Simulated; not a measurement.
# B2Ru3, r2SCAN: a self-consistent calculation at fixed positions

Program: an electronic-structure code (development build), plane waves with its own PAW datasets. The cell is a crystal's, with a point defect. It was generated, and needn't be a real material.

## Input

Lengths are in Å, energies in eV and positions fractional. Keys for the starting density, mixing and convergence are left out.

```yaml
crystal:
  lattice:
    - [2.74403, 4.69546, -0.001691]
    - [-2.725328, 4.684662, -0.013624]
    - [0.006587, -0.004881, 2.994938]
  atoms:
    - { symbol: B, position: [0.334319, 0.302711, 0.954482] }
    - { symbol: B, position: [0.747942, 0.565834, 0.98392] }
    - { symbol: Ru, position: [0.511961, 0.532342, 0.404456] }
    - { symbol: Ru, position: [0.476135, 0.007828, 0.559223] }
    - { symbol: Ru, position: [0.028545, 0.468706, 0.440419] }
kpoints:
  mp_grid: { grid: [4, 4, 6], shift: [0.0, 0.5, 0.5] }
magnetization:
  spin_polarized: false
scf:
  occupations: { method: fermi_dirac, width: 0.0118 }
  lower_state_search: "off"
hamiltonian:
  pseudopotentials: { kind: paw }
  xc: r2scan
basis:
  ecutwfc: 500
```

## Result

- Free energy: -17981.1503 eV per cell, -3596.2301 eV per atom (its zero depends on the PAW datasets)
- Energy extrapolated to zero smearing: -17981.1485 eV per cell
- Valence electrons: 54
- k-points at the start of the run: 48
- Spin: not polarised

Electrons near each atom are the smooth valence density's integral over a sphere (radii in Å: B 1.15, Ru 1.40). The spheres may overlap, only waves up to 11 Å⁻¹ are summed, and the values aren't ionic charges.

| Atom | Electrons |
|---|---|
| B 1 | 3.53 |
| B 2 | 3.57 |
| Ru 3 | 15.45 |
| Ru 4 | 15.44 |
| Ru 5 | 15.73 |

Long-wave Fourier components of the smooth valence density, as its integral over the cell times exp(-iG·r), in electrons:

| h k l | d, Å | Re | Im |
|---|---|---|---|
| 1 0 0 | 4.733 | -13.9 | -2.95 |
| 0 1 0 | 4.717 | -15.0 | -1.78 |
| 1 1 0 | 4.690 | -15.4 | -5.41 |
| 0 0 1 | 2.995 | -23.0 | -4.93 |
| 1 -1 0 | 2.735 | -6.42 | 1.20 |
| 2 1 0 | 2.719 | -6.05 | 6.55 |
| 1 2 0 | 2.710 | -5.96 | 6.87 |
| 0 1 -1 | 2.534 | 4.40 | -10.2 |
| 1 0 1 | 2.533 | 6.70 | 0.73 |
| 1 0 -1 | 2.528 | 5.72 | 3.58 |
| 1 1 -1 | 2.528 | 8.76 | 7.15 |
| 0 1 1 | 2.522 | 5.90 | 10.1 |
| 1 1 1 | 2.520 | 6.33 | -1.98 |
| 2 0 0 | 2.366 | 20.1 | -0.82 |

This state isn't known to be the ground state.
